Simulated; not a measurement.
# Ba2Au2Al2, HSE06: a self-consistent calculation at fixed positions

Program: an electronic-structure code (development build), plane waves with its own PAW datasets. The cell is a known structure type with other elements put in, then strained and with its atoms displaced. It was generated, and needn't be a real material.

## Input

Lengths are in Å, energies in eV and positions fractional. Keys for the starting density, mixing and convergence are left out.

```yaml
crystal:
  lattice:
    - [2.284625, 3.892745, -0.030917]
    - [-2.360683, 3.936658, -0.021288]
    - [-0.018883, -0.059108, 8.981329]
  atoms:
    - { symbol: Ba, position: [0.094699, 0.064167, 0.024473] }
    - { symbol: Ba, position: [0.995667, 0.055697, 0.466175] }
    - { symbol: Au, position: [0.360064, 0.302035, 0.2799] }
    - { symbol: Au, position: [0.766002, 0.597703, 0.719521] }
    - { symbol: Al, position: [0.340584, 0.332136, 0.768889] }
    - { symbol: Al, position: [0.695288, 0.637062, 0.222231] }
kpoints:
  mp_grid: { grid: [3, 3, 1], shift: [0, 0, 0] }
magnetization:
  spin_polarized: false
scf:
  occupations: { method: fermi_dirac }
hamiltonian:
  pseudopotentials: { kind: paw }
  xc: hse06
basis:
  ecutwfc: 420
```

## Result

The hybrid ran on the mesh above. Its free energy and density were then corrected to a 5×5×2 mesh, by adding the change that a PBE run showed between the two meshes.

- Free energy: -39289.9374 eV per cell, -6548.3229 eV per atom (its zero depends on the PAW datasets)
- Valence electrons: 64
- k-points at the start of the run: 5
- Spin: not polarised

Electrons near each atom are the smooth valence density's integral over a sphere (radii in Å: Ba 1.40, Au 1.40, Al 1.40). The spheres may overlap, only waves up to 11 Å⁻¹ are summed, and the values aren't ionic charges.

| Atom | Electrons |
|---|---|
| Ba 1 | 7.46 |
| Ba 2 | 7.44 |
| Au 3 | 18.03 |
| Au 4 | 17.94 |
| Al 5 | 2.09 |
| Al 6 | 2.12 |

Long-wave Fourier components of the smooth valence density, as its integral over the cell times exp(-iG·r), in electrons:

| h k l | d, Å | Re | Im |
|---|---|---|---|
| 0 0 1 | 8.981 | -5.93 | -3.17 |
| 0 0 2 | 4.490 | -20.1 | 0.38 |
| 0 1 0 | 4.029 | -8.03 | -9.33 |
| 1 0 0 | 3.961 | 0.85 | 0.61 |
| 1 1 0 | 3.914 | -10.2 | -4.59 |
| 0 1 -1 | 3.680 | 22.2 | 8.85 |
| 0 1 1 | 3.671 | -16.8 | -7.39 |
| 1 0 -1 | 3.638 | 22.7 | -11.4 |
| 1 0 1 | 3.610 | -21.7 | 4.99 |
| 1 1 -1 | 3.606 | -17.7 | 0.36 |
| 1 1 1 | 3.571 | 19.8 | -5.52 |
| 0 1 -2 | 3.003 | 11.9 | -0.81 |
| 0 1 2 | 2.994 | 25.6 | 4.52 |
| 0 0 3 | 2.994 | 12.5 | -3.41 |

This state isn't known to be the ground state.
